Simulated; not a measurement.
# Be4Re2B4, PBEsol: a self-consistent calculation at fixed positions

Program: an electronic-structure code (development build), plane waves with its own PAW datasets. The cell is a known structure type with other elements put in, at an estimated volume. It was generated, and needn't be a real material.

## Input

Lengths are in Å, energies in eV and positions fractional. Keys for the starting density, mixing and convergence are left out.

```yaml
crystal:
  lattice:
    - [5.341218, 0.0, 0.0]
    - [0.0, 5.341218, 0.0]
    - [0.0, 0.0, 2.887953]
  atoms:
    - { symbol: Be, position: [0.18, 0.68, 0.5] }
    - { symbol: Be, position: [0.32, 0.18, 0.5] }
    - { symbol: Be, position: [0.82, 0.32, 0.5] }
    - { symbol: Be, position: [0.68, 0.82, 0.5] }
    - { symbol: Re, position: [0.0, 0.0, 0.0] }
    - { symbol: Re, position: [0.5, 0.5, 0.0] }
    - { symbol: B, position: [0.389, 0.889, 0.0] }
    - { symbol: B, position: [0.111, 0.389, 0.0] }
    - { symbol: B, position: [0.611, 0.111, 0.0] }
    - { symbol: B, position: [0.889, 0.611, 0.0] }
kpoints:
  mp_grid: { grid: [4, 4, 6], shift: [0.5, 0.5, 0.5] }
magnetization:
  spin_polarized: false
scf:
  occupations: { method: gaussian, width: 0.0989 }
  lower_state_search: "off"
hamiltonian:
  pseudopotentials: { kind: paw }
  xc: pbesol
basis:
  ecutwfc: 420
```

## Result

- Free energy: -22445.2896 eV per cell, -2244.5290 eV per atom (its zero depends on the PAW datasets)
- Energy extrapolated to zero smearing: -22445.2824 eV per cell
- Valence electrons: 50
- k-points at the start of the run: 9
- Spin: not polarised

Electrons near each atom are the smooth valence density's integral over a sphere (radii in Å: Be 1.31, Re 1.40, B 1.15). The spheres may overlap, only waves up to 11 Å⁻¹ are summed, and the values aren't ionic charges.

| Atom | Electrons |
|---|---|
| Be 1 | 2.71 |
| Be 2 | 2.71 |
| Be 3 | 2.71 |
| Be 4 | 2.71 |
| Re 5 | 14.35 |
| Re 6 | 14.35 |
| B 7 | 3.35 |
| B 8 | 3.35 |
| B 9 | 3.35 |
| B 10 | 3.35 |

Long-wave Fourier components of the smooth valence density, as its integral over the cell times exp(-iG·r), in electrons:

| h k l | d, Å | Re | Im |
|---|---|---|---|
| 1 1 0 | 3.777 | 15.3 | 0.00 |
| 1 -1 0 | 3.777 | 15.3 | 0.00 |
| 0 0 1 | 2.888 | 19.0 | 0.00 |
| 0 2 0 | 2.671 | 14.1 | 0.00 |
| 2 0 0 | 2.671 | 14.1 | 0.00 |
| 1 2 0 | 2.389 | 1.49 | 0.00 |
| 1 -2 0 | 2.389 | -1.49 | 0.00 |
| 2 1 0 | 2.389 | -1.49 | 0.00 |
| 2 -1 0 | 2.389 | 1.49 | 0.00 |
| 1 1 1 | 2.294 | 9.74 | 0.00 |
| 1 1 -1 | 2.294 | 9.74 | 0.00 |
| 1 -1 1 | 2.294 | 9.74 | 0.00 |
| 1 -1 -1 | 2.294 | 9.74 | 0.00 |
| 0 2 1 | 1.961 | 9.18 | 0.00 |

This state isn't known to be the ground state.
